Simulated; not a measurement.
# KO2Gd, PBE: a self-consistent calculation at fixed positions

Program: an electronic-structure code (development build), plane waves with its own PAW datasets. The cell is a known structure type with other elements put in, then strained and with its atoms displaced. It was generated, and needn't be a real material.

## Input

Lengths are in Å, energies in eV and positions fractional. Keys for the starting density, mixing and convergence are left out.

```yaml
crystal:
  lattice:
    - [1.847766, 3.009642, 0.106131]
    - [-1.835054, 3.002302, 0.048112]
    - [0.094851, -1.851888, 6.197426]
  atoms:
    - { symbol: K, position: [0.029052, 0.986471, 0.994642] }
    - { symbol: O, position: [0.242618, 0.187661, 0.675728] }
    - { symbol: O, position: [0.764786, 0.7875, 0.318528] }
    - { symbol: Gd, position: [0.497591, 0.509741, 0.495909] }
kpoints:
  mp_grid: { grid: [6, 6, 3], shift: [0.0, 0.5, 0.0] }
magnetization:
  spin_polarized: false
scf:
  occupations: { method: fermi_dirac }
  lower_state_search: "off"
hamiltonian:
  pseudopotentials: { kind: paw }
  xc: pbe
basis:
  ecutwfc: 420
```

## Result

- Free energy: -12002.9899 eV per cell, -3000.7475 eV per atom (its zero depends on the PAW datasets)
- Energy extrapolated to zero smearing: -12002.6199 eV per cell
- Valence electrons: 39
- k-points at the start of the run: 54
- Spin: not polarised

Electrons near each atom are the smooth valence density's integral over a sphere (radii in Å: K 1.40, O 0.95, Gd 1.40). The spheres may overlap, only waves up to 11 Å⁻¹ are summed, and the values aren't ionic charges.

| Atom | Electrons |
|---|---|
| K 1 | 7.88 |
| O 2 | 5.63 |
| O 3 | 5.63 |
| Gd 4 | 15.98 |

Long-wave Fourier components of the smooth valence density, as the integral over the cell of the density times exp(-iG·r), in electrons:

| h k l | d, Å | Re | Im |
|---|---|---|---|
| 0 0 1 | 6.241 | -12.9 | -0.23 |
| 1 0 0 | 3.127 | -5.05 | -1.14 |
| 0 0 2 | 3.120 | 10.2 | 0.70 |
| 0 1 0 | 3.091 | -2.67 | 1.32 |
| 0 1 -1 | 2.973 | 6.42 | -1.19 |
| 1 1 -1 | 2.942 | -4.78 | 0.11 |
| 1 0 -1 | 2.933 | 6.81 | -0.83 |
| 1 1 0 | 2.902 | 6.83 | -1.40 |
| 1 0 1 | 2.676 | 21.3 | -0.32 |
| 0 1 1 | 2.604 | 19.5 | 0.77 |
| 1 1 -2 | 2.472 | 19.6 | -1.39 |
| 0 1 -2 | 2.405 | -0.33 | 1.20 |
| 1 1 1 | 2.402 | 1.01 | 0.32 |
| 1 0 -2 | 2.347 | 0.87 | -0.97 |

This state isn't known to be the ground state. Spin polarisation was switched off, and a magnetic state may lie much lower.
